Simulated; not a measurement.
# Zn2SnCuS4, PBE: a self-consistent calculation at fixed positions

Program: an electronic-structure code (development build), plane waves with its own PAW datasets. The cell is a crystal's, with a point defect. It was generated, and needn't be a real material.

## Input

Lengths are in Å, energies in eV and positions fractional. Keys for the starting density, mixing and convergence are left out.

```yaml
crystal:
  lattice:
    - [0.091775, 5.556661, -0.091225]
    - [5.327259, 0.091775, -0.047746]
    - [2.756649, 2.914271, -5.344819]
  atoms:
    - { symbol: Zn, position: [0.748598, 0.248236, 0.506269] }
    - { symbol: Zn, position: [0.24253, 0.757599, 0.500537] }
    - { symbol: Sn, position: [0.002711, 0.995665, 0.995466] }
    - { symbol: Cu, position: [0.501796, 0.504123, 0.000606] }
    - { symbol: S, position: [0.616842, 0.622265, 0.253866] }
    - { symbol: S, position: [0.38041, 0.876053, 0.739387] }
    - { symbol: S, position: [0.133017, 0.121132, 0.242413] }
    - { symbol: S, position: [0.880424, 0.362811, 0.766474] }
kpoints:
  mp_grid: { grid: [4, 4, 4], shift: [0.0, 0.0, 0.0] }
magnetization:
  spin_polarized: false
scf:
  occupations: { method: gaussian, width: 0.1845 }
  lower_state_search: "off"
hamiltonian:
  pseudopotentials: { kind: paw }
  xc: pbe
basis:
  ecutwfc: 420
```

## Result

- Free energy: -22897.8339 eV per cell, -2862.2292 eV per atom (its zero depends on the PAW datasets)
- Energy extrapolated to zero smearing: -22897.8076 eV per cell
- Valence electrons: 81
- k-points at the start of the run: 36
- Spin: not polarised

Electrons near each atom are the smooth valence density's integral over a sphere (radii in Å: Zn 1.40, Sn 1.40, Cu 1.40, S 1.32). The spheres may overlap, only waves up to 11 Å⁻¹ are summed, and the values aren't ionic charges.

| Atom | Electrons |
|---|---|
| Zn 1 | 11.42 |
| Zn 2 | 11.55 |
| Sn 3 | 12.75 |
| Cu 4 | 18.71 |
| S 5 | 5.52 |
| S 6 | 5.55 |
| S 7 | 5.52 |
| S 8 | 5.60 |

Long-wave Fourier components of the smooth valence density, as its integral over the cell times exp(-iG·r), in electrons:

| h k l | d, Å | Re | Im |
|---|---|---|---|
| 0 0 1 | 5.273 | 7.97 | 0.62 |
| 1 0 1 | 4.981 | -6.33 | 0.98 |
| 1 0 0 | 4.847 | -5.99 | -0.32 |
| 0 1 1 | 4.786 | -6.33 | 0.60 |
| 0 1 0 | 4.721 | -5.21 | 0.49 |
| 1 1 1 | 3.908 | 6.90 | -0.44 |
| 1 -1 0 | 3.780 | 6.84 | -0.70 |
| 1 1 2 | 3.195 | 40.8 | 11.0 |
| 1 -1 1 | 3.088 | 39.5 | -10.6 |
| 1 1 0 | 3.087 | 40.3 | -11.4 |
| 1 -1 -1 | 3.057 | 40.3 | 11.7 |
| 1 0 2 | 3.015 | -6.25 | 1.17 |
| 0 1 2 | 2.957 | -6.41 | 0.40 |
| 1 0 -1 | 2.926 | -5.93 | -0.25 |

This state isn't known to be the ground state.
